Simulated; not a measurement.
# Pt3Se4Cs2, r2SCAN: a self-consistent calculation at fixed positions

Program: an electronic-structure code (development build), plane waves with its own PAW datasets. The cell is a known structure type with other elements put in, then strained and with its atoms displaced. It was generated, and needn't be a real material.

## Input

Lengths are in Å, energies in eV and positions fractional. Keys for the starting density, mixing and convergence are left out.

```yaml
crystal:
  lattice:
    - [-5.535815, 0.000121, 3.258022]
    - [5.532911, -0.010827, 3.253087]
    - [-0.008307, 6.896945, 3.244161]
  atoms:
    - { symbol: Pt, position: [0.050906, 0.031357, 0.985841] }
    - { symbol: Se, position: [0.726725, 0.068585, 0.245982] }
    - { symbol: Se, position: [0.297593, 0.944204, 0.749588] }
    - { symbol: Se, position: [0.915861, 0.24789, 0.765436] }
    - { symbol: Se, position: [0.054786, 0.730998, 0.258467] }
    - { symbol: Pt, position: [0.017996, 0.502781, 0.98727] }
    - { symbol: Pt, position: [0.49146, 0.005028, 0.010018] }
    - { symbol: Cs, position: [0.620604, 0.634697, 0.700651] }
    - { symbol: Cs, position: [0.354576, 0.336042, 0.297776] }
kpoints:
  mp_grid: { grid: [4, 4, 3], shift: [0.5, 0.0, 0.5] }
magnetization:
  spin_polarized: false
scf:
  occupations: { method: fermi_dirac }
  lower_state_search: "off"
hamiltonian:
  pseudopotentials: { kind: paw }
  xc: r2scan
basis:
  ecutwfc: 500
```

## Result

- Free energy: -70901.1702 eV per cell, -7877.9078 eV per atom (its zero depends on the PAW datasets)
- Energy extrapolated to zero smearing: -70901.1648 eV per cell
- Valence electrons: 136
- k-points at the start of the run: 24
- Spin: not polarised

Electrons near each atom are the smooth valence density's integral over a sphere (radii in Å: Pt 1.40, Se 1.40, Cs 1.40). The spheres may overlap, only waves up to 11 Å⁻¹ are summed, and the values aren't ionic charges.

| Atom | Electrons |
|---|---|
| Pt 1 | 17.02 |
| Se 2 | 15.09 |
| Se 3 | 15.18 |
| Se 4 | 15.17 |
| Se 5 | 15.11 |
| Pt 6 | 16.99 |
| Pt 7 | 17.11 |
| Cs 8 | 6.70 |
| Cs 9 | 6.70 |

Long-wave Fourier components of the smooth valence density, as its integral over the cell times exp(-iG·r), in electrons:

| h k l | d, Å | Re | Im |
|---|---|---|---|
| 0 0 1 | 6.902 | 45.4 | 1.61 |
| 1 -1 0 | 5.534 | -32.5 | -1.68 |
| 0 1 0 | 5.204 | 31.8 | -4.92 |
| 1 0 0 | 5.204 | 25.2 | -5.10 |
| 1 0 1 | 5.197 | 24.4 | -6.21 |
| 0 1 1 | 5.190 | 25.3 | -4.67 |
| 1 -1 1 | 4.322 | -19.9 | 0.18 |
| 1 -1 -1 | 4.314 | -14.6 | 0.84 |
| 0 1 -1 | 3.564 | 5.08 | -5.14 |
| 1 0 -1 | 3.562 | 5.50 | -4.42 |
| 1 0 2 | 3.556 | 3.75 | 1.43 |
| 0 1 2 | 3.551 | -0.16 | -3.16 |
| 0 0 2 | 3.451 | -17.0 | 5.47 |
| 1 1 1 | 3.256 | 37.7 | -3.08 |

This state isn't known to be the ground state.
